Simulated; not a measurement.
# Ni3Be, PBE: a self-consistent calculation at fixed positions

Program: an electronic-structure code (development build), plane waves with its own PAW datasets. The cell is a known structure type with other elements put in, then strained and with its atoms displaced. It was generated, and needn't be a real material.

## Input

Lengths are in Å, energies in eV and positions fractional. Keys for the starting density, mixing and convergence are left out.

```yaml
crystal:
  lattice:
    - [0.072404, 3.483655, -0.103257]
    - [3.339871, 0.072404, 0.025085]
    - [1.680555, 1.883339, -3.354149]
  atoms:
    - { symbol: Ni, position: [0.466671, 0.463756, 0.962861] }
    - { symbol: Be, position: [0.930497, 0.036073, 0.051556] }
    - { symbol: Ni, position: [0.764327, 0.19343, 0.451936] }
    - { symbol: Ni, position: [0.234435, 0.753861, 0.488071] }
kpoints:
  mp_grid: { grid: [6, 6, 5], shift: [0.0, 0.0, 0.0] }
magnetization:
  spin_polarized: false
scf:
  occupations: { method: fermi_dirac }
  lower_state_search: "off"
hamiltonian:
  pseudopotentials: { kind: paw }
  xc: pbe
basis:
  ecutwfc: 420
```

## Result

- Free energy: -17611.1158 eV per cell, -4402.7790 eV per atom (its zero depends on the PAW datasets)
- Energy extrapolated to zero smearing: -17611.0383 eV per cell
- Valence electrons: 56
- k-points at the start of the run: 92
- Spin: not polarised

Electrons near each atom are the smooth valence density's integral over a sphere (radii in Å: Ni 1.38, Be 1.31). The spheres may overlap, only waves up to 11 Å⁻¹ are summed, and the values aren't ionic charges.

| Atom | Electrons |
|---|---|
| Ni 1 | 18.22 |
| Be 2 | 3.05 |
| Ni 3 | 18.40 |
| Ni 4 | 18.23 |

Long-wave Fourier components of the smooth valence density, as its integral over the cell times exp(-iG·r), in electrons:

| h k l | d, Å | Re | Im |
|---|---|---|---|
| 0 0 1 | 3.310 | -13.2 | -2.32 |
| 1 0 1 | 3.159 | -11.4 | -5.81 |
| 1 0 0 | 3.002 | -10.2 | -2.54 |
| 0 1 0 | 3.001 | -7.56 | -2.42 |
| 0 1 1 | 2.960 | -19.3 | -9.24 |
| 1 1 1 | 2.461 | -12.5 | -0.86 |
| 1 -1 0 | 2.357 | -10.4 | 3.67 |
| 1 1 2 | 2.005 | 23.4 | 18.5 |
| 1 -1 1 | 1.971 | 30.5 | 2.77 |
| 1 1 0 | 1.946 | 29.3 | 7.76 |
| 1 0 2 | 1.917 | -10.3 | -7.37 |
| 1 -1 -1 | 1.873 | 26.5 | -8.68 |
| 0 1 -1 | 1.855 | -11.3 | 0.10 |
| 0 1 2 | 1.826 | -0.80 | -2.14 |

This state isn't known to be the ground state.
